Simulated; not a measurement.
# S4Cs2Ni3, a composed functional: a self-consistent calculation at fixed positions

Program: an electronic-structure code (development build), plane waves with its own PAW datasets. The cell is disordered. It was generated, and needn't be a real material.

## Input

Lengths are in Å, energies in eV and positions fractional. Keys for the starting density, mixing and convergence are left out.

```yaml
crystal:
  lattice:
    - [5.575902, -0.135661, 0.400464]
    - [0.409199, 6.329067, 0.867038]
    - [-1.260391, -0.033377, 6.450268]
  atoms:
    - { symbol: S, position: [0.741987, 0.7812, 0.666932] }
    - { symbol: S, position: [0.921035, 0.160872, 0.830056] }
    - { symbol: S, position: [0.127502, 0.915674, 0.195069] }
    - { symbol: S, position: [0.650494, 0.649962, 0.18934] }
    - { symbol: Cs, position: [0.138888, 0.488395, 0.500943] }
    - { symbol: Cs, position: [0.621373, 0.145028, 0.241426] }
    - { symbol: Ni, position: [0.936507, 0.503882, 0.971967] }
    - { symbol: Ni, position: [0.17053, 0.826409, 0.846918] }
    - { symbol: Ni, position: [0.492789, 0.082923, 0.745046] }
kpoints:
  mp_grid: { grid: [3, 3, 3], shift: [0.0, 0.5, 0.0] }
magnetization:
  spin_polarized: false
scf:
  occupations: { method: fermi_dirac }
  lower_state_search: "off"
hamiltonian:
  pseudopotentials: { kind: paw }
  xc:
    exchange: { pbe: { weight: 1.0, kappa: 0.605, mu: 0.264 } }
    correlation: pbe
basis:
  ecutwfc: 420
```

## Result

- Free energy: -32595.9490 eV per cell, -3621.7721 eV per atom (its zero depends on the PAW datasets)
- Energy extrapolated to zero smearing: -32595.7117 eV per cell
- Valence electrons: 96
- k-points at the start of the run: 14
- Spin: not polarised

Electrons near each atom are the smooth valence density's integral over a sphere (radii in Å: S 1.32, Cs 1.40, Ni 1.38). The spheres may overlap, only waves up to 11 Å⁻¹ are summed, and the values aren't ionic charges.

| Atom | Electrons |
|---|---|
| S 1 | 5.08 |
| S 2 | 5.15 |
| S 3 | 5.07 |
| S 4 | 5.06 |
| Cs 5 | 6.71 |
| Cs 6 | 6.73 |
| Ni 7 | 17.16 |
| Ni 8 | 17.21 |
| Ni 9 | 17.15 |

Long-wave Fourier components of the smooth valence density, as its integral over the cell times exp(-iG·r), in electrons:

| h k l | d, Å | Re | Im |
|---|---|---|---|
| 0 0 1 | 6.475 | 22.6 | 25.8 |
| 0 1 0 | 6.345 | 7.94 | 8.45 |
| 1 0 0 | 5.540 | 10.4 | -1.65 |
| 0 1 1 | 4.838 | -8.32 | 22.2 |
| 1 0 -1 | 4.503 | 7.68 | 2.03 |
| 1 1 0 | 4.313 | -13.6 | 3.99 |
| 0 1 -1 | 4.277 | -2.38 | -7.94 |
| 1 -1 0 | 4.046 | -33.9 | -22.9 |
| 1 0 1 | 3.967 | 26.1 | 0.14 |
| 1 -1 -1 | 3.731 | -26.7 | 2.22 |
| 1 1 -1 | 3.616 | 6.74 | -4.31 |
| 1 1 1 | 3.563 | -2.77 | -16.8 |
| 0 0 2 | 3.237 | -13.1 | 12.7 |
| 1 -1 1 | 3.194 | -3.22 | -32.6 |

This state isn't known to be the ground state.
